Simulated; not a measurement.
# Sb2Na2Ti2O, PBE +U: a self-consistent calculation at fixed positions

Program: an electronic-structure code (development build), plane waves with its own PAW datasets. The cell is strained, with displaced atoms. It was generated, and needn't be a real material.

## Input

Lengths are in Å, energies in eV and positions fractional. Keys for the starting density, mixing and convergence are left out.

```yaml
crystal:
  lattice:
    - [0.060469, 4.226811, -0.026565]
    - [4.067309, 0.060469, -0.014627]
    - [2.093051, 2.196603, -8.166225]
  atoms:
    - { symbol: Sb, position: [0.128219, 0.105605, 0.740935], spin: 0.0 }
    - { symbol: Sb, position: [0.862779, 0.918635, 0.225844], spin: 0.0 }
    - { symbol: Na, position: [0.329732, 0.300612, 0.353769], spin: 0.0 }
    - { symbol: Na, position: [0.631946, 0.691677, 0.621579], spin: 0.0 }
    - { symbol: Ti, position: [0.500502, 0.014224, 0.984821], spin: 1.0 }
    - { symbol: Ti, position: [0.992617, 0.518533, 0.982186], spin: -1.0 }
    - { symbol: O, position: [0.44447, 0.458974, 0.031801], spin: 0.0 }
kpoints:
  mp_grid: { grid: [5, 5, 3], shift: [0.5, 0.0, 0.5] }
magnetization:
  spin_polarized: true
scf:
  occupations: { method: gaussian, width: 0.0594 }
hamiltonian:
  pseudopotentials: { kind: paw }
  xc: pbe
  hubbard:
    projectors: all-electron-ortho-atomic
    sites: [{ species: Ti, l: d, u: 7.19, j: 0.49 }]
basis:
  ecutwfc: 420
```

## Result

- Free energy: -21503.2704 eV per cell, -3071.8958 eV per atom (its zero depends on the PAW datasets)
- Energy extrapolated to zero smearing: -21503.2669 eV per cell
- Valence electrons: 78
- k-points at the start of the run: 38
- Spin: collinear
- Total spin moment of the cell: about 1.3 μB

Electrons near each atom are the smooth valence density's integral over a sphere (radii in Å: Sb 1.40, Na 1.40, Ti 1.40, O 0.95). The spheres may overlap, only waves up to 11 Å⁻¹ are summed, and the values aren't ionic charges. The spin moments are the program's own, from other spheres that don't overlap.

| Atom | Electrons | Spin moment, μB |
|---|---|---|
| Sb 1 | 13.37 | 0.11 |
| Sb 2 | 13.32 | 0.16 |
| Na 3 | 8.34 | 0.01 |
| Na 4 | 8.34 | 0.01 |
| Ti 5 | 11.16 | 1.16 |
| Ti 6 | 10.94 | -0.91 |
| O 7 | 5.79 | 0.02 |

Long-wave Fourier components of the smooth valence density, as its integral over the cell times exp(-iG·r), in electrons:

| h k l | d, Å | Re | Im |
|---|---|---|---|
| 0 0 1 | 8.145 | 17.6 | 0.39 |
| 1 0 1 | 4.103 | 8.53 | 1.46 |
| 1 0 0 | 4.077 | 1.34 | -1.98 |
| 0 0 2 | 4.072 | -1.10 | -3.21 |
| 0 1 1 | 3.951 | 0.90 | -0.50 |
| 0 1 0 | 3.938 | 8.31 | -2.62 |
| 1 0 2 | 3.355 | -4.69 | 1.46 |
| 1 0 -1 | 3.314 | -4.04 | -0.64 |
| 0 1 2 | 3.265 | -6.14 | 1.12 |
| 0 1 -1 | 3.244 | -1.06 | -0.77 |
| 1 1 1 | 2.973 | 20.1 | 5.38 |
| 1 -1 0 | 2.888 | 19.6 | 1.62 |
| 1 1 2 | 2.806 | -19.6 | -3.83 |
| 1 1 0 | 2.781 | -14.9 | 2.45 |

This state isn't known to be the ground state.
